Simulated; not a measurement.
# Te2SbAg, a composed functional: a self-consistent calculation at fixed positions

Program: an electronic-structure code (development build), plane waves with its own PAW datasets. The cell is a known structure type with other elements put in, at an estimated volume, with no exact symmetry. It was generated, and needn't be a real material.

## Input

Lengths are in Å, energies in eV and positions fractional. Keys for the starting density, mixing and convergence are left out.

```yaml
crystal:
  lattice:
    - [2.10095988, 3.58144319, -0.04510674]
    - [-2.12769118, 3.5968772, -0.0509866]
    - [0.01923194, -2.49015959, 7.41646529]
  atoms:
    - { symbol: Te, position: [0.214923, 0.281236, 0.733828] }
    - { symbol: Te, position: [0.745369, 0.755257, 0.267396] }
    - { symbol: Sb, position: [0.499272, 0.493592, 0.494367] }
    - { symbol: Ag, position: [0.010392, 0.99547, 0.02743] }
kpoints:
  mp_grid: { grid: [5, 5, 3], shift: [0.5, 0.5, 0.0] }
magnetization:
  spin_polarized: false
scf:
  occupations: { method: fermi_dirac }
  lower_state_search: "off"
hamiltonian:
  pseudopotentials: { kind: paw }
  xc:
    exchange: { pbe: { weight: 1.0, kappa: 0.881, mu: 0.2784 } }
    correlation: lda
basis:
  ecutwfc: 420
```

## Result

- Free energy: -28470.8415 eV per cell, -7117.7104 eV per atom (its zero depends on the PAW datasets)
- Energy extrapolated to zero smearing: -28470.8287 eV per cell
- Valence electrons: 66
- k-points at the start of the run: 38
- Spin: not polarised

Electrons near each atom are the smooth valence density's integral over a sphere (radii in Å: Te 1.40, Sb 1.40, Ag 1.40). The spheres may overlap, only waves up to 11 Å⁻¹ are summed, and the values aren't ionic charges.

| Atom | Electrons |
|---|---|
| Te 1 | 14.17 |
| Te 2 | 14.22 |
| Sb 3 | 13.07 |
| Ag 4 | 17.93 |

Long-wave Fourier components of the smooth valence density, as the integral over the cell of the density times exp(-iG·r), in electrons:

| h k l | d, Å | Re | Im |
|---|---|---|---|
| 0 0 1 | 7.382 | 0.90 | -3.46 |
| 0 0 2 | 3.691 | 2.16 | -3.99 |
| 0 1 0 | 3.597 | 2.32 | 0.24 |
| 1 0 0 | 3.577 | 6.08 | -0.75 |
| 1 1 -1 | 3.557 | 5.90 | 1.84 |
| 0 1 -1 | 3.487 | 2.82 | 5.15 |
| 1 0 -1 | 3.462 | 2.69 | -1.52 |
| 1 1 0 | 3.387 | 2.61 | -0.29 |
| 1 1 -2 | 3.048 | 40.0 | 4.00 |
| 0 1 1 | 3.028 | 40.4 | -3.41 |
| 1 0 1 | 3.021 | 39.7 | -0.41 |
| 0 1 -2 | 2.841 | 8.03 | 4.16 |
| 1 0 -2 | 2.824 | 5.30 | 4.17 |
| 1 1 1 | 2.753 | 5.49 | -3.13 |

This state isn't known to be the ground state.
